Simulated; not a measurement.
# HoTl3, PBE: a self-consistent calculation at fixed positions

Program: an electronic-structure code (development build), plane waves with its own PAW datasets. The cell is strained, with displaced atoms. It was generated, and needn't be a real material.

## Input

Lengths are in Å, energies in eV and positions fractional. Keys for the starting density, mixing and convergence are left out.

```yaml
crystal:
  lattice:
    - [4.539177, -0.001589, -0.081628]
    - [-0.001589, 4.724678, -0.053984]
    - [-0.081628, -0.053984, 4.572586]
  atoms:
    - { symbol: Ho, position: [0.019396, 0.055085, 0.068943] }
    - { symbol: Tl, position: [0.972646, 0.427076, 0.554954] }
    - { symbol: Tl, position: [0.472598, 0.910702, 0.501388] }
    - { symbol: Tl, position: [0.531731, 0.505836, 0.026441] }
kpoints:
  mp_grid: { grid: [4, 4, 4], shift: [0.5, 0.5, 0.5] }
magnetization:
  spin_polarized: false
scf:
  occupations: { method: fermi_dirac }
  lower_state_search: "off"
hamiltonian:
  pseudopotentials: { kind: paw }
  xc: pbe
basis:
  ecutwfc: 420
```

## Result

- Free energy: -45649.3615 eV per cell, -11412.3404 eV per atom (its zero depends on the PAW datasets)
- Energy extrapolated to zero smearing: -45649.0253 eV per cell
- Valence electrons: 60
- k-points at the start of the run: 32
- Spin: not polarised

Electrons near each atom are the smooth valence density's integral over a sphere (radii in Å: Ho 1.40, Tl 1.40). The spheres may overlap, only waves up to 11 Å⁻¹ are summed, and the values aren't ionic charges.

| Atom | Electrons |
|---|---|
| Ho 1 | 19.07 |
| Tl 2 | 11.44 |
| Tl 3 | 11.41 |
| Tl 4 | 11.43 |

Long-wave Fourier components of the smooth valence density, as its integral over the cell times exp(-iG·r), in electrons:

| h k l | d, Å | Re | Im |
|---|---|---|---|
| 0 1 0 | 4.724 | 5.80 | -4.63 |
| 0 0 1 | 4.569 | 6.15 | -5.38 |
| 1 0 0 | 4.537 | 7.32 | -0.17 |
| 0 1 -1 | 3.323 | 5.67 | 1.64 |
| 1 0 -1 | 3.279 | 6.95 | 2.30 |
| 1 -1 0 | 3.274 | 7.18 | 6.98 |
| 1 1 0 | 3.270 | 8.42 | -17.8 |
| 0 1 1 | 3.247 | 3.82 | -11.6 |
| 1 0 1 | 3.163 | 5.08 | -2.34 |
| 1 1 -1 | 2.714 | 26.7 | 8.34 |
| 1 -1 -1 | 2.674 | 27.4 | 5.75 |
| 1 -1 1 | 2.649 | 28.0 | -10.3 |
| 1 1 1 | 2.608 | 22.8 | -6.37 |
| 0 2 0 | 2.362 | 18.9 | 1.01 |

This state isn't known to be the ground state.
